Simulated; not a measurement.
# O2Sb4Ba4Ag4, a composed functional: a self-consistent calculation at fixed positions

Program: an electronic-structure code (development build), plane waves with its own PAW datasets. The cell is a known structure type with other elements put in, at an estimated volume, with no exact symmetry. It was generated, and needn't be a real material.

## Input

Lengths are in Å, energies in eV and positions fractional. Keys for the starting density, mixing and convergence are left out.

```yaml
crystal:
  lattice:
    - [4.94764658, 0.11299795, 0.14379338]
    - [-2.37596357, 3.98722998, -0.10292729]
    - [0.61180953, -0.15245202, 19.79463878]
  atoms:
    - { symbol: O, position: [0.371016, 0.684374, 0.746386] }
    - { symbol: O, position: [0.652765, 0.327977, 0.242699] }
    - { symbol: Sb, position: [0.310535, 0.674934, 0.385908] }
    - { symbol: Sb, position: [0.693951, 0.353254, 0.878664] }
    - { symbol: Sb, position: [0.315135, 0.62907, 0.109343] }
    - { symbol: Sb, position: [0.642072, 0.348124, 0.612191] }
    - { symbol: Ba, position: [0.993958, 0.939029, 0.240098] }
    - { symbol: Ba, position: [0.971456, 0.93344, 0.76064] }
    - { symbol: Ba, position: [0.956316, 0.000731, 0.003884] }
    - { symbol: Ba, position: [0.990662, 0.926043, 0.5145] }
    - { symbol: Ag, position: [0.360972, 0.692815, 0.641757] }
    - { symbol: Ag, position: [0.660637, 0.345287, 0.147896] }
    - { symbol: Ag, position: [0.375872, 0.734347, 0.846573] }
    - { symbol: Ag, position: [0.612479, 0.281393, 0.35488] }
kpoints:
  mp_grid: { grid: [4, 5, 1], shift: [0.0, 0.0, 0.0] }
magnetization:
  spin_polarized: false
scf:
  occupations: { method: fermi_dirac }
  lower_state_search: "off"
hamiltonian:
  pseudopotentials: { kind: paw }
  xc: { exchange: { b88: 0.71, rpw86: 0.29 }, correlation: pbe }
basis:
  ecutwfc: 420
```

## Result

- Free energy: -81597.5394 eV per cell, -5828.3957 eV per atom (its zero depends on the PAW datasets)
- Energy extrapolated to zero smearing: -81597.3916 eV per cell
- Valence electrons: 188
- k-points at the start of the run: 11
- Spin: not polarised

Electrons near each atom are the smooth valence density's integral over a sphere (radii in Å: O 0.95, Sb 1.40, Ba 1.40, Ag 1.40). The spheres may overlap, only waves up to 11 Å⁻¹ are summed, and the values aren't ionic charges.

| Atom | Electrons |
|---|---|
| O 1 | 5.64 |
| O 2 | 5.67 |
| Sb 3 | 13.12 |
| Sb 4 | 13.18 |
| Sb 5 | 13.17 |
| Sb 6 | 13.22 |
| Ba 7 | 7.40 |
| Ba 8 | 7.41 |
| Ba 9 | 7.36 |
| Ba 10 | 7.39 |
| Ag 11 | 18.19 |
| Ag 12 | 18.39 |
| Ag 13 | 18.30 |
| Ag 14 | 18.09 |

Long-wave Fourier components of the smooth valence density, as its integral over the cell times exp(-iG·r), in electrons:

| h k l | d, Å | Re | Im |
|---|---|---|---|
| 0 0 1 | 19.766 | -0.23 | 1.48 |
| 0 0 2 | 9.883 | -24.1 | -3.04 |
| 0 0 3 | 6.589 | -5.60 | -0.67 |
| 0 0 4 | 4.942 | -65.3 | -8.64 |
| 1 0 0 | 4.305 | -45.0 | 2.53 |
| 1 0 1 | 4.245 | 22.0 | 2.44 |
| 1 0 -1 | 4.169 | -12.1 | 8.08 |
| 1 -1 0 | 4.126 | -35.0 | -7.24 |
| 1 -1 1 | 4.088 | -24.6 | 3.58 |
| 0 1 0 | 4.040 | -28.6 | 8.52 |
| 1 0 2 | 4.011 | 14.3 | -2.77 |
| 1 -1 -1 | 3.992 | 26.7 | 4.82 |
| 0 1 -1 | 3.972 | 29.2 | -5.50 |
| 0 0 5 | 3.953 | 12.0 | -0.93 |

This state isn't known to be the ground state.
